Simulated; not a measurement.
# Ag2O4Co2, r2SCAN +U: a self-consistent calculation at fixed positions

Program: an electronic-structure code (development build), plane waves with its own PAW datasets. The cell is a known structure type with other elements put in, at an estimated volume. It was generated, and needn't be a real material.

## Input

Lengths are in Å, energies in eV and positions fractional. Keys for the starting density, mixing and convergence are left out.

```yaml
crystal:
  lattice:
    - [1.52326168, 2.63836866, 0.0]
    - [4.56978504, -2.63836866, 0.0]
    - [-1.52326168, 0.87945354, 6.21180668]
  atoms:
    - { symbol: Ag, position: [0.0, 0.0, 0.0] }
    - { symbol: Ag, position: [0.5, 0.5, 0.0] }
    - { symbol: O, position: [0.0, 0.1112, 0.3336] }
    - { symbol: O, position: [0.5, 0.6112, 0.3336] }
    - { symbol: O, position: [0.0, 0.8888, 0.6664] }
    - { symbol: O, position: [0.5, 0.3888, 0.6664] }
    - { symbol: Co, position: [0.0, 0.5, 0.5], spin: 3.0 }
    - { symbol: Co, position: [0.5, 0.0, 0.5], spin: 3.0 }
kpoints:
  mp_grid: { grid: [6, 4, 3], shift: [0.5, 0.5, 0.0] }
magnetization:
  spin_polarized: true
scf:
  occupations: { method: gaussian, width: 0.0306 }
hamiltonian:
  pseudopotentials: { kind: paw }
  xc: r2scan
  hubbard:
    projectors: all-electron-ortho-atomic
    sites: [{ species: Co, l: d, u_eff: 3.99 }]
basis:
  ecutwfc: 500
```

## Result

- Free energy: -27738.5296 eV per cell, -3467.3162 eV per atom (its zero depends on the PAW datasets)
- Energy extrapolated to zero smearing: -27738.5295 eV per cell
- Valence electrons: 96
- k-points at the start of the run: 18
- Spin: collinear
- Total spin moment of the cell: about 4.0 μB

Electrons near each atom are the smooth valence density's integral over a sphere (radii in Å: Ag 1.40, O 0.95, Co 1.39). The spheres may overlap, only waves up to 11 Å⁻¹ are summed, and the values aren't ionic charges. The spin moments are the program's own, from other spheres that don't overlap.

| Atom | Electrons | Spin moment, μB |
|---|---|---|
| Ag 1 | 18.12 | -0.09 |
| Ag 2 | 18.12 | -0.09 |
| O 3 | 5.67 | -0.21 |
| O 4 | 5.67 | -0.21 |
| O 5 | 5.67 | -0.21 |
| O 6 | 5.67 | -0.21 |
| Co 7 | 16.76 | 2.33 |
| Co 8 | 16.76 | 2.33 |

Long-wave Fourier components of the smooth valence density, as its integral over the cell times exp(-iG·r), in electrons:

| h k l | d, Å | Re | Im |
|---|---|---|---|
| 0 0 1 | 6.212 | -8.33 | 0.00 |
| 0 0 2 | 3.106 | 42.1 | 0.00 |
| 1 -1 0 | 2.612 | 11.9 | 0.00 |
| 1 1 0 | 2.612 | 11.9 | 0.00 |
| 0 2 -1 | 2.612 | 11.9 | 0.00 |
| 1 1 -1 | 2.539 | 47.2 | 0.00 |
| 1 -1 1 | 2.539 | 47.2 | 0.00 |
| 0 2 0 | 2.539 | 47.2 | 0.00 |
| 1 -1 -1 | 2.296 | 27.8 | 0.00 |
| 1 1 1 | 2.296 | 27.8 | 0.00 |
| 0 2 -2 | 2.296 | 27.8 | 0.00 |
| 1 1 -2 | 2.153 | -14.2 | 0.00 |
| 1 -1 2 | 2.153 | -14.2 | 0.00 |
| 0 2 1 | 2.153 | -14.2 | 0.00 |

This state isn't known to be the ground state.
